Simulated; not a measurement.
# RuPt2, PBE: a self-consistent calculation at fixed positions

Program: an electronic-structure code (development build), plane waves with its own PAW datasets. The cell is a known structure type with other elements put in, at an estimated volume. It was generated, and needn't be a real material.

## Input

Lengths are in Å, energies in eV and positions fractional. Keys for the starting density, mixing and convergence are left out.

```yaml
crystal:
  lattice:
    - [0.0, 3.239252, 0.0]
    - [3.239252, 0.0, 0.0]
    - [1.619626, 1.619626, -3.945129]
  atoms:
    - { symbol: Ru, position: [0.0, 0.0, 0.0] }
    - { symbol: Pt, position: [0.333, 0.333, 0.334] }
    - { symbol: Pt, position: [0.667, 0.667, 0.666] }
kpoints:
  mp_grid: { grid: [6, 6, 5], shift: [0.0, 0.0, 0.5] }
magnetization:
  spin_polarized: false
scf:
  occupations: { method: fermi_dirac }
  lower_state_search: "off"
hamiltonian:
  pseudopotentials: { kind: paw }
  xc: pbe
basis:
  ecutwfc: 420
```

## Result

- Free energy: -30923.9095 eV per cell, -10307.9698 eV per atom (its zero depends on the PAW datasets)
- Energy extrapolated to zero smearing: -30923.8593 eV per cell
- Valence electrons: 52
- k-points at the start of the run: 55
- Spin: not polarised

Electrons near each atom are the smooth valence density's integral over a sphere (radii in Å: Ru 1.40, Pt 1.40). The spheres may overlap, only waves up to 11 Å⁻¹ are summed, and the values aren't ionic charges.

| Atom | Electrons |
|---|---|
| Ru 1 | 15.44 |
| Pt 2 | 17.40 |
| Pt 3 | 17.40 |

Long-wave Fourier components of the smooth valence density, as its integral over the cell times exp(-iG·r), in electrons:

| h k l | d, Å | Re | Im |
|---|---|---|---|
| 0 0 1 | 3.945 | -1.57 | 0.00 |
| 0 1 0 | 2.997 | -1.16 | 0.00 |
| 0 1 1 | 2.997 | -1.17 | 0.00 |
| 1 0 0 | 2.997 | -1.16 | 0.00 |
| 1 0 1 | 2.997 | -1.17 | 0.00 |
| 1 1 1 | 2.291 | 22.8 | 0.00 |
| 1 -1 0 | 2.291 | 22.8 | 0.00 |
| 0 1 2 | 2.042 | 19.2 | 0.00 |
| 0 1 -1 | 2.042 | 19.2 | 0.00 |
| 1 0 2 | 2.042 | 19.2 | 0.00 |
| 1 0 -1 | 2.042 | 19.2 | 0.00 |
| 1 1 0 | 1.981 | -0.66 | 0.00 |
| 1 1 2 | 1.981 | -0.66 | 0.00 |
| 1 -1 1 | 1.981 | -0.66 | 0.00 |

This state isn't known to be the ground state.
